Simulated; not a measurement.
# CoN, PBE0: a self-consistent calculation at fixed positions

Program: an electronic-structure code (development build), plane waves with its own PAW datasets. The cell is a known structure type with other elements put in, then strained and with its atoms displaced. It was generated, and needn't be a real material.

## Input

Lengths are in Å, energies in eV and positions fractional. Keys for the starting density, mixing and convergence are left out.

```yaml
crystal:
  lattice:
    - [0.005985, 2.174634, 2.183704]
    - [2.182184, 0.001153, 2.188536]
    - [2.186219, 2.1835, -0.002881]
  atoms:
    - { symbol: Co, position: [0.006768, 0.991713, 0.986304], spin: 3.0 }
    - { symbol: "N", position: [0.252783, 0.241481, 0.262768], spin: 0.0 }
kpoints:
  mp_grid: { grid: [7, 7, 7], shift: [0, 0, 0] }
magnetization:
  spin_polarized: true
scf:
  occupations: { method: fermi_dirac }
hamiltonian:
  pseudopotentials: { kind: paw }
  xc: pbe0
basis:
  ecutwfc: 420
```

## Result

- Free energy: -5507.3543 eV per cell, -2753.6771 eV per atom (its zero depends on the PAW datasets)
- Energy extrapolated to zero smearing: -5507.3503 eV per cell
- Valence electrons: 22
- k-points at the start of the run: 172
- Spin: collinear
- Total spin moment of the cell: about 2.0 μB

Electrons near each atom are the smooth valence density's integral over a sphere (radii in Å: Co 1.39, N 1.02). The spheres may overlap, only waves up to 11 Å⁻¹ are summed, and the values aren't ionic charges. The spin moments are the program's own, from other spheres that don't overlap.

| Atom | Electrons | Spin moment, μB |
|---|---|---|
| Co 1 | 17.44 | 1.88 |
| N 2 | 5.00 | -0.18 |

Long-wave Fourier components of the smooth valence density, as the integral over the cell of the density times exp(-iG·r), in electrons:

| h k l | d, Å | Re | Im |
|---|---|---|---|
| 0 0 1 | 2.526 | 11.0 | -1.96 |
| 1 1 1 | 2.522 | 11.4 | 4.01 |
| 0 1 0 | 2.520 | 11.4 | -2.34 |
| 1 0 0 | 2.512 | 11.2 | -3.40 |
| 1 1 0 | 2.188 | 7.93 | 0.01 |
| 0 1 1 | 2.181 | 7.82 | 1.49 |
| 1 0 1 | 2.179 | 7.92 | 0.68 |
| 0 1 -1 | 1.546 | 8.45 | -0.10 |
| 1 2 1 | 1.545 | 8.37 | 1.08 |
| 1 1 2 | 1.545 | 8.33 | 1.18 |
| 1 0 -1 | 1.544 | 8.39 | -0.87 |
| 2 1 1 | 1.541 | 8.40 | 0.32 |
| 1 -1 0 | 1.538 | 8.36 | -0.77 |
| 1 1 -1 | 1.320 | 6.03 | -1.06 |

This state isn't known to be the ground state. A hybrid can settle in a wrong state on a partly filled d or f shell, so these values are doubtful.
